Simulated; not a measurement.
# MnSnIr, a composed functional: a self-consistent calculation at fixed positions

Program: an electronic-structure code (development build), plane waves with its own PAW datasets. The cell matches entry 1522487 of the Crystallography Open Database, at 1.038 times its volume per atom.

## Input

Lengths are in Å, energies in eV and positions fractional. Keys for the starting density, mixing and convergence are left out.

```yaml
crystal:
  lattice:
    - [0.0, 3.1295, 3.1295]
    - [3.1295, 0.0, 3.1295]
    - [3.1295, 3.1295, 0.0]
  atoms:
    - { symbol: Mn, position: [0.0, 0.0, 0.0], spin: 4.5 }
    - { symbol: Sn, position: [0.25, 0.25, 0.25] }
    - { symbol: Ir, position: [0.5, 0.5, 0.5], spin: 1.0 }
kpoints:
  mp_grid: { grid: [3, 3, 3], shift: [0, 0, 0] }
magnetization:
  spin_polarized: true
scf:
  occupations: { method: gaussian, width: 0.0921 }
hamiltonian:
  pseudopotentials: { kind: paw }
  xc:
    exchange: pbe
    correlation: pbe
    exx: { coeff: 0.272, omega: 0.329 }
basis:
  ecutwfc: 420
```

## Result

The hybrid ran on the mesh above. Its free energy and density were then corrected to a 5×5×5 mesh, by adding the change that a PBE run showed between the two meshes.

- Free energy: -21863.4833 eV per cell, -7287.8278 eV per atom (its zero depends on the PAW datasets)
- Valence electrons: 46
- k-points at the start of the run: 4
- Spin: collinear
- Total spin moment of the cell: about 4.7 μB

Electrons near each atom are the smooth valence density's integral over a sphere (radii in Å: Mn 1.40, Sn 1.40, Ir 1.40). The spheres may overlap, only waves up to 11 Å⁻¹ are summed, and the values aren't ionic charges. The spin moments are the program's own, from other spheres that don't overlap.

| Atom | Electrons | Spin moment, μB |
|---|---|---|
| Mn 1 | 13.98 | 4.32 |
| Sn 2 | 12.54 | -0.08 |
| Ir 3 | 15.94 | 0.14 |

Long-wave Fourier components of the smooth valence density, as its integral over the cell times exp(-iG·r), in electrons:

| h k l | d, Å | Re | Im |
|---|---|---|---|
| 0 0 1 | 3.614 | -0.36 | -9.34 |
| 0 1 0 | 3.614 | -0.36 | -9.34 |
| 1 0 0 | 3.614 | -0.36 | -9.34 |
| 1 1 1 | 3.614 | -0.36 | 9.34 |
| 0 1 1 | 3.130 | 12.5 | 0.00 |
| 1 0 1 | 3.130 | 12.5 | 0.00 |
| 1 1 0 | 3.130 | 12.5 | 0.00 |
| 0 1 -1 | 2.213 | 21.0 | 0.00 |
| 1 0 -1 | 2.213 | 21.0 | 0.00 |
| 1 1 2 | 2.213 | 21.0 | 0.00 |
| 1 2 1 | 2.213 | 21.0 | 0.00 |
| 1 -1 0 | 2.213 | 21.0 | 0.00 |
| 2 1 1 | 2.213 | 21.0 | 0.00 |
| 0 1 2 | 1.887 | 2.08 | 4.75 |

This state isn't known to be the ground state.
